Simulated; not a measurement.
# F4S2Y3, PBE0: a self-consistent calculation at fixed positions

Program: an electronic-structure code (development build), plane waves with its own PAW datasets. The cell is a known structure type with other elements put in, at an estimated volume. It was generated, and needn't be a real material.

## Input

Lengths are in Å, energies in eV and positions fractional. Keys for the starting density, mixing and convergence are left out.

```yaml
crystal:
  lattice:
    - [0.0, 3.966835, 0.0]
    - [3.966835, 0.0, 0.0]
    - [1.983417, 1.983417, -9.716739]
  atoms:
    - { symbol: F, position: [0.9201, 0.4201, 0.1598] }
    - { symbol: F, position: [0.4201, 0.9201, 0.1598] }
    - { symbol: F, position: [0.0799, 0.5799, 0.8402] }
    - { symbol: F, position: [0.5799, 0.0799, 0.8402] }
    - { symbol: S, position: [0.1913, 0.1913, 0.6174] }
    - { symbol: S, position: [0.8087, 0.8087, 0.3826] }
    - { symbol: "Y", position: [0.0, 0.0, 0.0] }
    - { symbol: "Y", position: [0.34054, 0.34054, 0.31892] }
    - { symbol: "Y", position: [0.65946, 0.65946, 0.68108] }
kpoints:
  mp_grid: { grid: [3, 3, 1], shift: [0, 0, 0] }
magnetization:
  spin_polarized: false
scf:
  occupations: { method: fermi_dirac, width: 0.0141 }
hamiltonian:
  pseudopotentials: { kind: paw }
  xc: pbe0
basis:
  ecutwfc: 420
```

## Result

The hybrid ran on the mesh above. Its free energy and density were then corrected to a 5×5×2 mesh, by adding the change that a PBE run showed between the two meshes.

- Free energy: -16608.2262 eV per cell, -1845.3585 eV per atom (its zero depends on the PAW datasets)
- Valence electrons: 73
- k-points at the start of the run: 4
- Spin: not polarised

Electrons near each atom are the smooth valence density's integral over a sphere (radii in Å: F 0.96, S 1.32, Y 1.40). The spheres may overlap, only waves up to 11 Å⁻¹ are summed, and the values aren't ionic charges.

| Atom | Electrons |
|---|---|
| F 1 | 6.75 |
| F 2 | 6.75 |
| F 3 | 6.75 |
| F 4 | 6.75 |
| S 5 | 5.44 |
| S 6 | 5.44 |
| Y 7 | 8.60 |
| Y 8 | 8.64 |
| Y 9 | 8.64 |

Long-wave Fourier components of the smooth valence density, as its integral over the cell times exp(-iG·r), in electrons:

| h k l | d, Å | Re | Im |
|---|---|---|---|
| 0 0 1 | 9.717 | 7.91 | 0.00 |
| 0 0 2 | 4.858 | -12.3 | 0.00 |
| 0 1 0 | 3.887 | 2.23 | 0.00 |
| 0 1 1 | 3.887 | 2.23 | 0.00 |
| 1 0 0 | 3.887 | 2.23 | 0.00 |
| 1 0 1 | 3.887 | 2.23 | 0.00 |
| 0 1 2 | 3.383 | 11.6 | 0.00 |
| 0 1 -1 | 3.383 | 11.6 | 0.00 |
| 1 0 2 | 3.383 | 11.6 | 0.00 |
| 1 0 -1 | 3.383 | 11.6 | 0.00 |
| 0 0 3 | 3.239 | -2.41 | 0.00 |
| 1 -1 0 | 2.805 | -2.15 | 0.00 |
| 1 1 1 | 2.805 | -2.21 | 0.00 |
| 0 1 3 | 2.776 | 6.41 | 0.00 |

This state isn't known to be the ground state.
